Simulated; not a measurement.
# As4Ca2Zn4, r2SCAN: a self-consistent calculation at fixed positions

Program: an electronic-structure code (development build), plane waves with its own PAW datasets. The cell is a slab in vacuum. It was generated, and needn't be a real material.

## Input

Lengths are in Å, energies in eV and positions fractional. Keys for the starting density, mixing and convergence are left out.

```yaml
crystal:
  lattice:
    - [4.237941, 0.0, 0.0]
    - [0.088854, -7.13835, 0.0]
    - [0.0, 0.0, 22.98113979]
  atoms:
    - { symbol: As, position: [0.925781, 0.25535, 0.4734346] }
    - { symbol: As, position: [0.425479, 0.247733, 0.62710895] }
    - { symbol: As, position: [0.402093, 0.743218, 0.42030379] }
    - { symbol: As, position: [0.902294, 0.739743, 0.57789873] }
    - { symbol: Ca, position: [0.90854, 0.9955, 0.36986851] }
    - { symbol: Ca, position: [0.409724, 0.999298, 0.52491103] }
    - { symbol: Zn, position: [0.910341, 0.63979, 0.47325277] }
    - { symbol: Zn, position: [0.416616, 0.625798, 0.63013149] }
    - { symbol: Zn, position: [0.424172, 0.366972, 0.41936426] }
    - { symbol: Zn, position: [0.909688, 0.356593, 0.57445309] }
kpoints:
  mp_grid: { grid: [4, 3, 1], shift: [0.0, 0.5, 0.0] }
magnetization:
  spin_polarized: false
scf:
  occupations: { method: fermi_dirac }
  lower_state_search: "off"
hamiltonian:
  pseudopotentials: { kind: paw }
  xc: r2scan
efield:
  axis: 3
  dipole_correction: true
basis:
  ecutwfc: 500
```

## Result

- Free energy: -36407.5141 eV per cell, -3640.7514 eV per atom (its zero depends on the PAW datasets)
- Energy extrapolated to zero smearing: -36407.4449 eV per cell
- Valence electrons: 128
- k-points at the start of the run: 7
- Spin: not polarised

Electrons near each atom are the smooth valence density's integral over a sphere (radii in Å: As 1.40, Ca 1.40, Zn 1.40). The spheres may overlap, only waves up to 11 Å⁻¹ are summed, and the values aren't ionic charges.

| Atom | Electrons |
|---|---|
| As 1 | 14.21 |
| As 2 | 13.95 |
| As 3 | 14.16 |
| As 4 | 14.15 |
| Ca 5 | 8.32 |
| Ca 6 | 8.40 |
| Zn 7 | 11.22 |
| Zn 8 | 11.01 |
| Zn 9 | 11.08 |
| Zn 10 | 11.26 |

Long-wave Fourier components of the smooth valence density, as its integral over the cell times exp(-iG·r), in electrons:

| h k l | d, Å | Re | Im |
|---|---|---|---|
| 0 0 1 | 22.981 | -109 | 8.75 |
| 0 0 2 | 11.491 | 61.0 | -10.3 |
| 0 0 3 | 7.660 | -9.10 | 2.54 |
| 0 1 0 | 7.138 | -13.7 | -0.33 |
| 0 1 1 | 6.817 | 15.8 | -8.64 |
| 0 1 -1 | 6.817 | 8.44 | 8.47 |
| 0 1 2 | 6.064 | -12.3 | 10.6 |
| 0 1 -2 | 6.064 | -2.88 | -9.36 |
| 0 0 4 | 5.745 | -25.1 | 10.4 |
| 0 1 3 | 5.222 | 3.39 | -2.18 |
| 0 1 -3 | 5.222 | -1.09 | 2.51 |
| 0 0 5 | 4.596 | 33.3 | -21.0 |
| 0 1 4 | 4.476 | 7.62 | -12.7 |
| 0 1 -4 | 4.476 | 3.31 | 6.95 |

This state isn't known to be the ground state.
